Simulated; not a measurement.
# CuO4H4, PBE: a self-consistent calculation at fixed positions

Program: an electronic-structure code (development build), plane waves with its own PAW datasets. The cell is a crystal's, with a point defect. It was generated, and needn't be a real material.

## Input

Lengths are in Å, energies in eV and positions fractional. Keys for the starting density, mixing and convergence are left out.

```yaml
crystal:
  lattice:
    - [2.830154, 0.059127, 0.066723]
    - [1.308814, -4.894527, -0.063301]
    - [-0.119006, -0.095931, -5.353909]
  atoms:
    - { symbol: Cu, position: [0.175797, 0.644737, 0.761924] }
    - { symbol: O, position: [0.533432, 0.873643, 0.768134] }
    - { symbol: O, position: [0.453816, 0.119143, 0.264059] }
    - { symbol: O, position: [0.840915, 0.399914, 0.806034] }
    - { symbol: O, position: [0.190439, 0.597058, 0.305511] }
    - { symbol: H, position: [0.503466, 0.992094, 0.592484] }
    - { symbol: H, position: [0.509765, 0.984933, 0.081265] }
    - { symbol: H, position: [0.964749, 0.191494, 0.808168] }
    - { symbol: H, position: [0.127602, 0.787651, 0.323595] }
kpoints:
  mp_grid: { grid: [7, 4, 4], shift: [0.0, 0.0, 0.0] }
magnetization:
  spin_polarized: false
scf:
  occupations: { method: fermi_dirac }
  lower_state_search: "off"
hamiltonian:
  pseudopotentials: { kind: paw }
  xc: pbe
basis:
  ecutwfc: 420
```

## Result

- Free energy: -8950.2137 eV per cell, -994.4682 eV per atom (its zero depends on the PAW datasets)
- Energy extrapolated to zero smearing: -8950.1081 eV per cell
- Valence electrons: 47
- k-points at the start of the run: 58
- Spin: not polarised

Electrons near each atom are the smooth valence density's integral over a sphere (radii in Å: Cu 1.40, O 0.95, H 0.66). The spheres may overlap, only waves up to 11 Å⁻¹ are summed, and the values aren't ionic charges.

| Atom | Electrons |
|---|---|
| Cu 1 | 19.91 |
| O 2 | 5.85 |
| O 3 | 5.40 |
| O 4 | 5.81 |
| O 5 | 5.58 |
| H 6 | 0.78 |
| H 7 | 0.65 |
| H 8 | 0.89 |
| H 9 | 1.12 |

Long-wave Fourier components of the smooth valence density, as its integral over the cell times exp(-iG·r), in electrons:

| h k l | d, Å | Re | Im |
|---|---|---|---|
| 0 0 1 | 5.347 | 1.39 | 16.9 |
| 0 1 0 | 4.918 | -9.64 | 13.4 |
| 0 1 1 | 3.687 | -13.2 | -10.4 |
| 0 1 -1 | 3.557 | 11.9 | 8.59 |
| 1 0 0 | 2.747 | 1.85 | -13.1 |
| 1 1 0 | 2.687 | -0.25 | 11.5 |
| 0 0 2 | 2.674 | -27.8 | 8.74 |
| 1 0 -1 | 2.498 | -2.54 | -4.64 |
| 0 2 0 | 2.459 | -0.42 | -12.3 |
| 1 1 -1 | 2.433 | 0.54 | -7.18 |
| 1 0 1 | 2.392 | 3.71 | 8.03 |
| 0 1 2 | 2.385 | 5.65 | -14.5 |
| 1 1 1 | 2.370 | -0.65 | 2.68 |
| 0 1 -2 | 2.314 | 8.76 | -5.57 |

This state isn't known to be the ground state.
